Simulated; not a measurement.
# InPrAu2, PBE: a self-consistent calculation at fixed positions

Program: an electronic-structure code (development build), plane waves with its own PAW datasets. The cell is a crystal's, with a point defect. It was generated, and needn't be a real material.

## Input

Lengths are in Å, energies in eV and positions fractional. Keys for the starting density, mixing and convergence are left out.

```yaml
crystal:
  lattice:
    - [-0.085843, 3.36196, 3.261725]
    - [3.551972, -0.205097, 3.380979]
    - [3.474771, 3.404013, -0.127896]
  atoms:
    - { symbol: In, position: [0.009417, 0.992188, 0.002602] }
    - { symbol: Pr, position: [0.253652, 0.245288, 0.254725] }
    - { symbol: Au, position: [0.744343, 0.725907, 0.758747] }
    - { symbol: Au, position: [0.481303, 0.477456, 0.510677] }
kpoints:
  mp_grid: { grid: [5, 4, 5], shift: [0.0, 0.0, 0.5] }
magnetization:
  spin_polarized: false
scf:
  occupations: { method: fermi_dirac }
  lower_state_search: "off"
hamiltonian:
  pseudopotentials: { kind: paw }
  xc: pbe
basis:
  ecutwfc: 420
```

## Result

- Free energy: -38832.1866 eV per cell, -9708.0467 eV per atom (its zero depends on the PAW datasets)
- Energy extrapolated to zero smearing: -38831.9766 eV per cell
- Valence electrons: 64
- k-points at the start of the run: 51
- Spin: not polarised

Electrons near each atom are the smooth valence density's integral over a sphere (radii in Å: In 1.40, Pr 1.40, Au 1.40). The spheres may overlap, only waves up to 11 Å⁻¹ are summed, and the values aren't ionic charges.

| Atom | Electrons |
|---|---|
| In 1 | 11.60 |
| Pr 2 | 10.57 |
| Au 3 | 17.81 |
| Au 4 | 17.91 |

Long-wave Fourier components of the smooth valence density, as the integral over the cell of the density times exp(-iG·r), in electrons:

| h k l | d, Å | Re | Im |
|---|---|---|---|
| 0 1 0 | 4.165 | -6.94 | 4.77 |
| 0 0 1 | 4.049 | -4.46 | 7.34 |
| 1 0 0 | 3.973 | -5.62 | 4.32 |
| 1 1 1 | 3.848 | -2.67 | -9.36 |
| 0 1 1 | 3.553 | 1.73 | 0.00 |
| 1 0 1 | 3.476 | 1.74 | 0.63 |
| 1 1 0 | 3.379 | 1.62 | 0.79 |
| 1 -1 0 | 2.545 | 30.3 | -2.29 |
| 0 1 -1 | 2.515 | 29.5 | 4.68 |
| 1 0 -1 | 2.455 | 28.8 | 2.37 |
| 1 2 1 | 2.442 | 27.9 | 5.88 |
| 1 1 2 | 2.429 | 28.5 | 1.43 |
| 2 1 1 | 2.340 | 26.6 | 3.55 |
| 0 2 1 | 2.168 | -0.67 | -6.02 |

This state isn't known to be the ground state. Spin polarisation was switched off, and a magnetic state may lie much lower.
